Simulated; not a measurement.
# Bi4Au8, PBE: a self-consistent calculation at fixed positions

Program: an electronic-structure code (development build), plane waves with its own PAW datasets. The cell is a slab in vacuum. It was generated, and needn't be a real material.

## Input

Lengths are in Å, energies in eV and positions fractional. Keys for the starting density, mixing and convergence are left out.

```yaml
crystal:
  lattice:
    - [5.575444, 0.0, 0.0]
    - [0.00405, 5.579799, 0.0]
    - [0.0, 0.0, 24.00276468]
  atoms:
    - { symbol: Bi, position: [0.035739, 0.926605, 0.35412587] }
    - { symbol: Bi, position: [0.539438, 0.407442, 0.51797921] }
    - { symbol: Bi, position: [0.536291, 0.943233, 0.43350946] }
    - { symbol: Bi, position: [0.0403, 0.444214, 0.60746845] }
    - { symbol: Au, position: [0.804382, 0.458532, 0.39919799] }
    - { symbol: Au, position: [0.304159, 0.95448, 0.5561441] }
    - { symbol: Au, position: [0.028014, 0.731672, 0.47682159] }
    - { symbol: Au, position: [0.553841, 0.184663, 0.64067914] }
    - { symbol: Au, position: [0.31145, 0.41952, 0.39247259] }
    - { symbol: Au, position: [0.852348, 0.937484, 0.55589628] }
    - { symbol: Au, position: [0.003111, 0.15757, 0.48114256] }
    - { symbol: Au, position: [0.606021, 0.727015, 0.64587413] }
kpoints:
  mp_grid: { grid: [3, 3, 1], shift: [0.5, 0.0, 0.0] }
magnetization:
  spin_polarized: false
scf:
  occupations: { method: fermi_dirac }
  lower_state_search: "off"
hamiltonian:
  pseudopotentials: { kind: paw }
  xc: pbe
efield:
  axis: 3
  dipole_correction: true
  amplitude: 0.166
basis:
  ecutwfc: 420
```

## Result

- Free energy: -154775.5695 eV per cell, -12897.9641 eV per atom (its zero depends on the PAW datasets)
- Energy extrapolated to zero smearing: -154775.4804 eV per cell
- Valence electrons: 212
- k-points at the start of the run: 5
- Spin: not polarised

Electrons near each atom are the smooth valence density's integral over a sphere (radii in Å: Bi 1.40, Au 1.40). The spheres may overlap, only waves up to 11 Å⁻¹ are summed, and the values aren't ionic charges.

| Atom | Electrons |
|---|---|
| Bi 1 | 12.68 |
| Bi 2 | 12.70 |
| Bi 3 | 12.71 |
| Bi 4 | 12.64 |
| Au 5 | 17.82 |
| Au 6 | 17.95 |
| Au 7 | 18.17 |
| Au 8 | 17.79 |
| Au 9 | 17.73 |
| Au 10 | 18.26 |
| Au 11 | 18.25 |
| Au 12 | 17.77 |

Long-wave Fourier components of the smooth valence density, as its integral over the cell times exp(-iG·r), in electrons:

| h k l | d, Å | Re | Im |
|---|---|---|---|
| 0 0 1 | 24.003 | -175 | 7.74 |
| 0 0 2 | 12.001 | 87.4 | -7.17 |
| 0 0 3 | 8.001 | -3.02 | -1.79 |
| 0 0 4 | 6.001 | -36.6 | 10.6 |
| 0 1 0 | 5.580 | 12.6 | 1.30 |
| 1 0 0 | 5.575 | 7.75 | 10.3 |
| 0 1 1 | 5.435 | -15.1 | 9.22 |
| 0 1 -1 | 5.435 | -10.2 | -10.7 |
| 1 0 1 | 5.431 | -23.6 | -28.9 |
| 1 0 -1 | 5.431 | -0.46 | 16.4 |
| 0 1 2 | 5.060 | 18.5 | -18.8 |
| 0 1 -2 | 5.060 | 9.55 | 19.7 |
| 1 0 2 | 5.056 | 33.5 | 23.1 |
| 1 0 -2 | 5.056 | 8.63 | -28.0 |

This state isn't known to be the ground state.
